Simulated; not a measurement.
# Bi2K2F12, PBE: a self-consistent calculation at fixed positions

Program: an electronic-structure code (development build), plane waves with its own PAW datasets. The cell is strained, with displaced atoms. It was generated, and needn't be a real material.

## Input

Lengths are in Å, energies in eV and positions fractional. Keys for the starting density, mixing and convergence are left out.

```yaml
crystal:
  lattice:
    - [5.276687, -0.004389, -0.001901]
    - [-0.004389, 5.269144, -0.003405]
    - [-0.003649, -0.006534, 10.134754]
  atoms:
    - { symbol: Bi, position: [0.974431, 0.006646, 0.253016] }
    - { symbol: Bi, position: [0.002307, 0.011104, 0.753862] }
    - { symbol: K, position: [0.495715, 0.473482, 0.007741] }
    - { symbol: K, position: [0.525604, 0.492537, 0.513798] }
    - { symbol: F, position: [0.30916, 0.703758, 0.264595] }
    - { symbol: F, position: [0.68438, 0.746551, 0.760453] }
    - { symbol: F, position: [0.735084, 0.282143, 0.247226] }
    - { symbol: F, position: [0.283515, 0.300785, 0.756725] }
    - { symbol: F, position: [0.27756, 0.105158, 0.099511] }
    - { symbol: F, position: [0.130445, 0.714988, 0.882917] }
    - { symbol: F, position: [0.741585, 0.88027, 0.110818] }
    - { symbol: F, position: [0.892252, 0.275086, 0.88192] }
    - { symbol: F, position: [0.730369, 0.132181, 0.601543] }
    - { symbol: F, position: [0.87342, 0.700021, 0.38296] }
    - { symbol: F, position: [0.290074, 0.8711, 0.59801] }
    - { symbol: F, position: [0.109948, 0.284603, 0.400373] }
kpoints:
  mp_grid: { grid: [4, 4, 2], shift: [0.5, 0.5, 0.0] }
magnetization:
  spin_polarized: false
scf:
  occupations: { method: gaussian, width: 0.0264 }
  lower_state_search: "off"
hamiltonian:
  pseudopotentials: { kind: paw }
  xc: pbe
basis:
  ecutwfc: 420
```

## Result

- Free energy: -37567.1280 eV per cell, -2347.9455 eV per atom (its zero depends on the PAW datasets)
- Energy extrapolated to zero smearing: -37567.1280 eV per cell
- Valence electrons: 132
- k-points at the start of the run: 16
- Spin: not polarised

Electrons near each atom are the smooth valence density's integral over a sphere (radii in Å: Bi 1.40, K 1.40, F 0.96). The spheres may overlap, only waves up to 11 Å⁻¹ are summed, and the values aren't ionic charges.

| Atom | Electrons |
|---|---|
| Bi 1 | 12.82 |
| Bi 2 | 12.70 |
| K 3 | 7.83 |
| K 4 | 7.87 |
| F 5 | 6.55 |
| F 6 | 6.60 |
| F 7 | 6.71 |
| F 8 | 6.62 |
| F 9 | 6.60 |
| F 10 | 6.61 |
| F 11 | 6.67 |
| F 12 | 6.68 |
| F 13 | 6.62 |
| F 14 | 6.61 |
| F 15 | 6.57 |
| F 16 | 6.59 |

Long-wave Fourier components of the smooth valence density, as its integral over the cell times exp(-iG·r), in electrons:

| h k l | d, Å | Re | Im |
|---|---|---|---|
| 0 0 1 | 10.135 | -0.52 | 0.57 |
| 1 0 0 | 5.277 | 16.7 | 2.52 |
| 0 1 0 | 5.269 | 16.2 | -2.37 |
| 0 0 2 | 5.067 | -23.1 | 2.06 |
| 1 0 -1 | 4.682 | -3.50 | -0.14 |
| 1 0 1 | 4.679 | 4.11 | -2.61 |
| 0 1 -1 | 4.678 | 0.64 | -1.00 |
| 0 1 1 | 4.673 | 2.58 | -0.24 |
| 1 -1 0 | 3.732 | 23.6 | 5.99 |
| 1 1 0 | 3.725 | 26.1 | -1.55 |
| 1 0 -2 | 3.656 | -23.4 | -24.7 |
| 0 1 -2 | 3.655 | -19.6 | 18.2 |
| 1 0 2 | 3.654 | -20.3 | 19.8 |
| 0 1 2 | 3.650 | -22.3 | -21.7 |

This state isn't known to be the ground state.
